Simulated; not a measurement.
# Sc8Pt8, PBE: a self-consistent calculation at fixed positions

Program: an electronic-structure code (development build), plane waves with its own PAW datasets. The cell is a crystal's, with a point defect. It was generated, and needn't be a real material.

## Input

Lengths are in Å, energies in eV and positions fractional. Keys for the starting density, mixing and convergence are left out.

```yaml
crystal:
  lattice:
    - [6.616468, 3.325605, -0.010606]
    - [0.015955, 6.608695, 3.280816]
    - [0.009437, -0.040085, 6.641803]
  atoms:
    - { symbol: Sc, position: [0.263233, 0.136456, 0.188747] }
    - { symbol: Sc, position: [0.222074, 0.14314, 0.643978] }
    - { symbol: Sc, position: [0.280484, 0.626039, 0.41536] }
    - { symbol: Sc, position: [0.23166, 0.599282, 0.943486] }
    - { symbol: Sc, position: [0.799539, 0.334618, 0.069498] }
    - { symbol: Sc, position: [0.787486, 0.353934, 0.588728] }
    - { symbol: Sc, position: [0.760797, 0.866471, 0.333786] }
    - { symbol: Pt, position: [0.766233, 0.85851, 0.788288] }
    - { symbol: Sc, position: [0.979599, 0.967761, 0.990126] }
    - { symbol: Pt, position: [0.98158, 0.979507, 0.485309] }
    - { symbol: Pt, position: [0.934075, 0.5181, 0.199619] }
    - { symbol: Pt, position: [0.990784, 0.522598, 0.743559] }
    - { symbol: Pt, position: [0.537113, 0.226954, 0.37749] }
    - { symbol: Pt, position: [0.49796, 0.258482, 0.886655] }
    - { symbol: Pt, position: [0.501285, 0.764139, 0.120112] }
    - { symbol: Pt, position: [0.442043, 0.789389, 0.608198] }
kpoints:
  mp_grid: { grid: [3, 3, 3], shift: [0.5, 0.5, 0.0] }
magnetization:
  spin_polarized: false
scf:
  occupations: { method: fermi_dirac }
  lower_state_search: "off"
hamiltonian:
  pseudopotentials: { kind: paw }
  xc: pbe
basis:
  ecutwfc: 420
```

## Result

- Free energy: -117283.2499 eV per cell, -7330.2031 eV per atom (its zero depends on the PAW datasets)
- Energy extrapolated to zero smearing: -117283.0596 eV per cell
- Valence electrons: 232
- k-points at the start of the run: 14
- Spin: not polarised

Electrons near each atom are the smooth valence density's integral over a sphere (radii in Å: Sc 1.40, Pt 1.40). The spheres may overlap, only waves up to 11 Å⁻¹ are summed, and the values aren't ionic charges.

| Atom | Electrons |
|---|---|
| Sc 1 | 9.70 |
| Sc 2 | 9.60 |
| Sc 3 | 9.64 |
| Sc 4 | 9.73 |
| Sc 5 | 9.90 |
| Sc 6 | 9.66 |
| Sc 7 | 9.85 |
| Pt 8 | 17.14 |
| Sc 9 | 9.86 |
| Pt 10 | 17.12 |
| Pt 11 | 17.17 |
| Pt 12 | 17.16 |
| Pt 13 | 17.00 |
| Pt 14 | 16.92 |
| Pt 15 | 16.88 |
| Pt 16 | 16.99 |

Long-wave Fourier components of the smooth valence density, as its integral over the cell times exp(-iG·r), in electrons:

| h k l | d, Å | Re | Im |
|---|---|---|---|
| 1 0 0 | 6.611 | 0.93 | 14.5 |
| 1 1 0 | 5.934 | -11.2 | 8.00 |
| 0 1 0 | 5.917 | 3.77 | 8.97 |
| 0 0 1 | 5.822 | -4.18 | 3.69 |
| 0 1 1 | 5.762 | -22.3 | -0.52 |
| 1 0 -1 | 4.939 | -1.84 | -3.21 |
| 1 1 1 | 4.918 | -22.3 | -1.84 |
| 1 0 1 | 3.960 | -1.10 | 9.44 |
| 1 -1 -1 | 3.933 | 0.69 | -4.68 |
| 2 1 0 | 3.676 | -15.5 | -7.33 |
| 1 1 -1 | 3.665 | -3.13 | 7.58 |
| 1 -1 0 | 3.664 | -10.7 | -1.33 |
| 1 2 1 | 3.626 | 9.47 | -12.9 |
| 0 1 -1 | 3.410 | -10.2 | -1.53 |

This state isn't known to be the ground state.
